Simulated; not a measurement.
# Cr2Se2, LDA with spin-orbit coupling: a self-consistent calculation at fixed positions

Program: an electronic-structure code (development build), plane waves with its own PAW datasets. The cell is a known structure type with other elements put in, at an estimated volume. It was generated, and needn't be a real material.

## Input

Lengths are in Å, energies in eV and positions fractional. Keys for the starting density, mixing and convergence are left out.

```yaml
crystal:
  lattice:
    - [0.0, 2.649181, 2.649181]
    - [2.649181, 0.0, 2.649181]
    - [5.298362, 5.298362, 0.0]
  atoms:
    - { symbol: Cr, position: [0.0, 0.0, 0.0], spin: 2.78, spin_axis: [0.0, 0.0, 1.0] }
    - { symbol: Se, position: [0.5, 0.5, 0.25] }
    - { symbol: Cr, position: [0.0, 0.0, 0.5], spin: 2.78, spin_axis: [0.62554, 0.0, -0.78019] }
    - { symbol: Se, position: [0.5, 0.5, 0.75] }
kpoints:
  mp_grid: { grid: [6, 6, 3], shift: [0.0, 0.0, 0.5] }
magnetization:
  noncollinear: true
  spin_orbit: true
scf:
  occupations: { method: cold, width: 0.1764 }
hamiltonian:
  pseudopotentials: { kind: paw_fr }
  xc: lda
basis:
  ecutwfc: 420
```

## Result

The moments were held by a constraint that the input above leaves out: spin_locking {"lock_directions": true}.

- Free energy: -17412.8034 eV per cell, -4353.2008 eV per atom (its zero depends on the PAW datasets)
- Energy extrapolated to zero smearing: -17412.7963 eV per cell
- Valence electrons: 60
- k-points at the start of the run: 56
- Spin: spinor wavefunctions
- Total spin moment of the cell: about (2.3, 0.0, 0.8) μB

Electrons near each atom are the smooth valence density's integral over a sphere (radii in Å: Cr 1.40, Se 1.40). The spheres may overlap, only waves up to 11 Å⁻¹ are summed, and the values aren't ionic charges. The spin moments are the program's own, under a smooth weight round each atom that overlaps its neighbours', so an atom can show some of a neighbour's spin and they needn't add up to the total.

| Atom | Electrons | Spin moment (x, y, z), μB |
|---|---|---|
| Cr 1 | 13.10 | 0.00, 0.00, 3.09 |
| Se 2 | 15.21 | 0.02, 0.00, 0.01 |
| Cr 3 | 13.10 | 1.94, 0.00, -2.41 |
| Se 4 | 15.21 | 0.02, 0.00, 0.01 |

Long-wave Fourier components of the smooth valence density, as the integral over the cell of the density times exp(-iG·r), in electrons:

| h k l | d, Å | Re | Im |
|---|---|---|---|
| 0 0 2 | 3.059 | -3.06 | 0.00 |
| 0 1 0 | 3.059 | -3.08 | 0.00 |
| 1 0 0 | 3.059 | -3.08 | 0.00 |
| 1 1 2 | 3.059 | -3.08 | 0.00 |
| 0 1 2 | 2.649 | 37.1 | 0.00 |
| 1 0 2 | 2.649 | 37.1 | 0.00 |
| 1 1 0 | 2.649 | 37.1 | 0.00 |
| 0 1 -2 | 1.873 | 27.0 | 0.00 |
| 1 0 -2 | 1.873 | 27.0 | 0.00 |
| 1 1 4 | 1.873 | 27.0 | 0.00 |
| 1 2 2 | 1.873 | 26.9 | 0.00 |
| 1 -1 0 | 1.873 | 26.9 | 0.00 |
| 2 1 2 | 1.873 | 26.9 | 0.00 |
| 0 1 4 | 1.597 | -2.05 | 0.00 |
